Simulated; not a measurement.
# MoKRb2F6, r2SCAN: a self-consistent calculation at fixed positions

Program: an electronic-structure code (development build), plane waves with its own PAW datasets. The cell is a slab in vacuum. It was generated, and needn't be a real material.

## Input

Lengths are in Å, energies in eV and positions fractional. Keys for the starting density, mixing and convergence are left out.

```yaml
crystal:
  lattice:
    - [8.750049, 0.0, 0.0]
    - [0.33224, -6.140049, 0.0]
    - [0.0, 0.0, 18.73087152]
  atoms:
    - { symbol: Mo, position: [0.100537, 0.175709, 0.46387726], spin: 2.0 }
    - { symbol: K, position: [0.585374, 0.115692, 0.47505743], spin: 0.0 }
    - { symbol: Rb, position: [0.368342, 0.664038, 0.46831949], spin: 0.0 }
    - { symbol: Rb, position: [0.858316, 0.625817, 0.46122908], spin: 0.0 }
    - { symbol: F, position: [0.566364, 0.818705, 0.54620371], spin: 0.0 }
    - { symbol: F, position: [0.319231, 0.114501, 0.45379629], spin: 0.0 }
    - { symbol: F, position: [0.110374, 0.836107, 0.52600069], spin: 0.0 }
    - { symbol: F, position: [0.865228, 0.099895, 0.46198951], spin: 0.0 }
    - { symbol: F, position: [0.099913, 0.320685, 0.53780146], spin: 0.0 }
    - { symbol: F, position: [0.632449, 0.383903, 0.54200006], spin: 0.0 }
kpoints:
  mp_grid: { grid: [2, 3, 1], shift: [0.0, 0.0, 0.0] }
magnetization:
  spin_polarized: true
scf:
  occupations: { method: fermi_dirac }
hamiltonian:
  pseudopotentials: { kind: paw }
  xc: r2scan
efield:
  axis: 3
  dipole_correction: true
basis:
  ecutwfc: 500
```

## Result

- Free energy: -17926.3023 eV per cell, -1792.6302 eV per atom (its zero depends on the PAW datasets)
- Energy extrapolated to zero smearing: -17926.2482 eV per cell
- Valence electrons: 83
- k-points at the start of the run: 4
- Spin: collinear
- Total spin moment of the cell: about 3.0 μB

Electrons near each atom are the smooth valence density's integral over a sphere (radii in Å: Mo 1.40, K 1.40, Rb 1.40, F 0.96). The spheres may overlap, only waves up to 11 Å⁻¹ are summed, and the values aren't ionic charges. The spin moments are the program's own, from other spheres that don't overlap.

| Atom | Electrons | Spin moment, μB |
|---|---|---|
| Mo 1 | 13.35 | 0.96 |
| K 2 | 8.09 | 0.00 |
| Rb 3 | 7.49 | 0.00 |
| Rb 4 | 7.45 | 0.02 |
| F 5 | 6.67 | -0.09 |
| F 6 | 6.76 | 0.04 |
| F 7 | 6.66 | 0.10 |
| F 8 | 6.69 | 0.02 |
| F 9 | 6.90 | 0.08 |
| F 10 | 6.67 | -0.12 |

Long-wave Fourier components of the smooth valence density, as its integral over the cell times exp(-iG·r), in electrons:

| h k l | d, Å | Re | Im |
|---|---|---|---|
| 0 0 1 | 18.731 | -79.7 | -4.91 |
| 0 0 2 | 9.365 | 70.4 | 8.94 |
| 1 0 0 | 8.737 | 4.17 | -4.40 |
| 1 0 1 | 7.918 | -5.92 | 1.67 |
| 1 0 -1 | 7.918 | -2.22 | 6.86 |
| 1 0 2 | 6.389 | 7.18 | 0.78 |
| 1 0 -2 | 6.389 | 0.50 | -8.58 |
| 0 0 3 | 6.244 | -56.7 | -11.5 |
| 0 1 0 | 6.140 | 11.0 | -11.1 |
| 0 1 1 | 5.835 | -13.9 | 7.26 |
| 0 1 -1 | 5.835 | -7.57 | 14.0 |
| 1 1 0 | 5.156 | -1.37 | -13.1 |
| 0 1 2 | 5.135 | 15.8 | -2.90 |
| 0 1 -2 | 5.135 | 3.90 | -15.8 |

This state isn't known to be the ground state.
